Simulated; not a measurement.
# In3Se4Tl4, a composed functional: a self-consistent calculation at fixed positions

Program: an electronic-structure code (development build), plane waves with its own PAW datasets. The system is an isolated atom, molecule or cluster in a periodic box.

## Input

Lengths are in Å, energies in eV and positions fractional. Keys for the starting density, mixing and convergence are left out.

```yaml
crystal:
  lattice:
    - [18.387305, 0.0, 0.0]
    - [0.0, 16.678514, 0.0]
    - [0.0, 0.0, 16.307877]
  atoms:
    - { symbol: In, position: [0.519163003, 0.6239316, 0.337426759] }
    - { symbol: Se, position: [0.468162435, 0.65030551, 0.482224016] }
    - { symbol: Tl, position: [0.581382545, 0.670071698, 0.647878464] }
    - { symbol: In, position: [0.500708964, 0.500492436, 0.500893099] }
    - { symbol: Se, position: [0.550823957, 0.474637377, 0.353513562] }
    - { symbol: Se, position: [0.391637391, 0.409204036, 0.541600607] }
    - { symbol: Tl, position: [0.29926701, 0.583984632, 0.539044501] }
    - { symbol: Tl, position: [0.417853668, 0.329928302, 0.351961723] }
    - { symbol: In, position: [0.482103735, 0.374545586, 0.662573241] }
    - { symbol: Se, position: [0.589201945, 0.465355805, 0.618686632] }
    - { symbol: Tl, position: [0.70073299, 0.414010952, 0.460124918] }
kpoints:
  mp_grid: { grid: [1, 1, 1], shift: [0.0, 0.0, 0.0] }
magnetization:
  spin_polarized: true
scf:
  occupations: { method: gaussian, width: 0.019 }
hamiltonian:
  pseudopotentials: { kind: paw }
  xc: { exchange: r2scan, correlation: pbe }
basis:
  ecutwfc: 500
```

## Result

- Free energy: -84570.7816 eV per cell, -7688.2529 eV per atom (its zero depends on the PAW datasets)
- Energy extrapolated to zero smearing: -84570.7816 eV per cell
- Valence electrons: 155
- k-points at the start of the run: 1
- Spin: collinear
- Total spin moment of the cell: about 1.0 μB

Electrons near each atom are the smooth valence density's integral over a sphere (radii in Å: In 1.40, Se 1.40, Tl 1.40). The spheres may overlap, only waves up to 11 Å⁻¹ are summed, and the values aren't ionic charges. The spin moments are the program's own, from other spheres that don't overlap.

| Atom | Electrons | Spin moment, μB |
|---|---|---|
| In 1 | 11.44 | 0.00 |
| Se 2 | 15.08 | 0.00 |
| Tl 3 | 11.10 | 0.09 |
| In 4 | 11.48 | 0.00 |
| Se 5 | 15.07 | 0.00 |
| Se 6 | 15.05 | 0.00 |
| Tl 7 | 11.10 | 0.06 |
| Tl 8 | 11.09 | 0.05 |
| In 9 | 11.41 | 0.00 |
| Se 10 | 15.07 | 0.00 |
| Tl 11 | 11.10 | 0.08 |

Long-wave Fourier components of the smooth valence density, as its integral over the cell times exp(-iG·r), in electrons:

| h k l | d, Å | Re | Im |
|---|---|---|---|
| 1 0 0 | 18.387 | -125 | 0.44 |
| 0 1 0 | 16.678 | -118 | -1.81 |
| 0 0 1 | 16.308 | -118 | 0.50 |
| 1 1 0 | 12.354 | 92.9 | -3.59 |
| 1 -1 0 | 12.354 | 94.9 | -2.35 |
| 1 0 1 | 12.201 | 90.4 | 4.78 |
| 1 0 -1 | 12.201 | 92.2 | 2.14 |
| 0 1 1 | 11.660 | 90.4 | -0.78 |
| 0 1 -1 | 11.660 | 92.5 | 0.07 |
| 1 1 1 | 9.847 | -77.9 | -0.72 |
| 1 1 -1 | 9.847 | -68.5 | 3.84 |
| 1 -1 1 | 9.847 | -66.8 | -3.54 |
| 1 -1 -1 | 9.847 | -67.0 | -3.16 |
| 2 0 0 | 9.194 | 65.1 | -2.26 |

This state isn't known to be the ground state.
